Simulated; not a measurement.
# Ni3Mn, PBE: a self-consistent calculation at fixed positions

Program: an electronic-structure code (development build), plane waves with its own PAW datasets. The cell is a slab in vacuum. It was generated, and needn't be a real material.

## Input

Lengths are in Å, energies in eV and positions fractional. Keys for the starting density, mixing and convergence are left out.

```yaml
crystal:
  lattice:
    - [3.751825, 0.0, 0.0]
    - [-0.132976, 3.669803, 0.0]
    - [0.0, 0.0, 18.79566839]
  atoms:
    - { symbol: Ni, position: [0.099905, 0.562355, 0.54776814], spin: 2.0 }
    - { symbol: Ni, position: [0.518843, 0.013432, 0.53831894], spin: -2.0 }
    - { symbol: Ni, position: [0.542196, 0.517678, 0.46633548], spin: 2.0 }
    - { symbol: Mn, position: [0.06329, 0.892917, 0.45223186], spin: -4.5 }
kpoints:
  mp_grid: { grid: [5, 5, 1], shift: [0.5, 0.0, 0.0] }
magnetization:
  spin_polarized: true
scf:
  occupations: { method: gaussian, width: 0.1786 }
hamiltonian:
  pseudopotentials: { kind: paw }
  xc: pbe
efield:
  axis: 3
  dipole_correction: true
basis:
  ecutwfc: 420
```

## Result

- Free energy: -21413.7112 eV per cell, -5353.4278 eV per atom (its zero depends on the PAW datasets)
- Energy extrapolated to zero smearing: -21413.6586 eV per cell
- Valence electrons: 69
- k-points at the start of the run: 13
- Spin: collinear
- Total spin moment of the cell: about -5.7 μB

Electrons near each atom are the smooth valence density's integral over a sphere (radii in Å: Ni 1.38, Mn 1.40). The spheres may overlap, only waves up to 11 Å⁻¹ are summed, and the values aren't ionic charges. The spin moments are the program's own, from other spheres that don't overlap.

| Atom | Electrons | Spin moment, μB |
|---|---|---|
| Ni 1 | 17.69 | -0.68 |
| Ni 2 | 17.70 | -0.70 |
| Ni 3 | 17.87 | -0.51 |
| Mn 4 | 14.44 | -3.32 |

Long-wave Fourier components of the smooth valence density, as its integral over the cell times exp(-iG·r), in electrons:

| h k l | d, Å | Re | Im |
|---|---|---|---|
| 0 0 1 | 18.796 | -66.0 | 1.41 |
| 0 0 2 | 9.398 | 57.5 | -2.66 |
| 0 0 3 | 6.265 | -44.9 | 3.61 |
| 0 0 4 | 4.699 | 30.1 | -4.12 |
| 0 0 5 | 3.759 | -14.9 | 4.13 |
| 1 0 0 | 3.749 | -6.47 | -7.61 |
| 1 0 1 | 3.677 | 8.34 | 7.03 |
| 1 0 -1 | 3.677 | 5.04 | 7.19 |
| 0 1 0 | 3.670 | -4.66 | 13.3 |
| 0 1 1 | 3.602 | 5.60 | -12.7 |
| 0 1 -1 | 3.602 | 3.45 | -12.6 |
| 1 0 2 | 3.482 | -10.4 | -5.58 |
| 1 0 -2 | 3.482 | -4.15 | -5.79 |
| 0 1 2 | 3.418 | -6.16 | 10.6 |

This state isn't known to be the ground state.
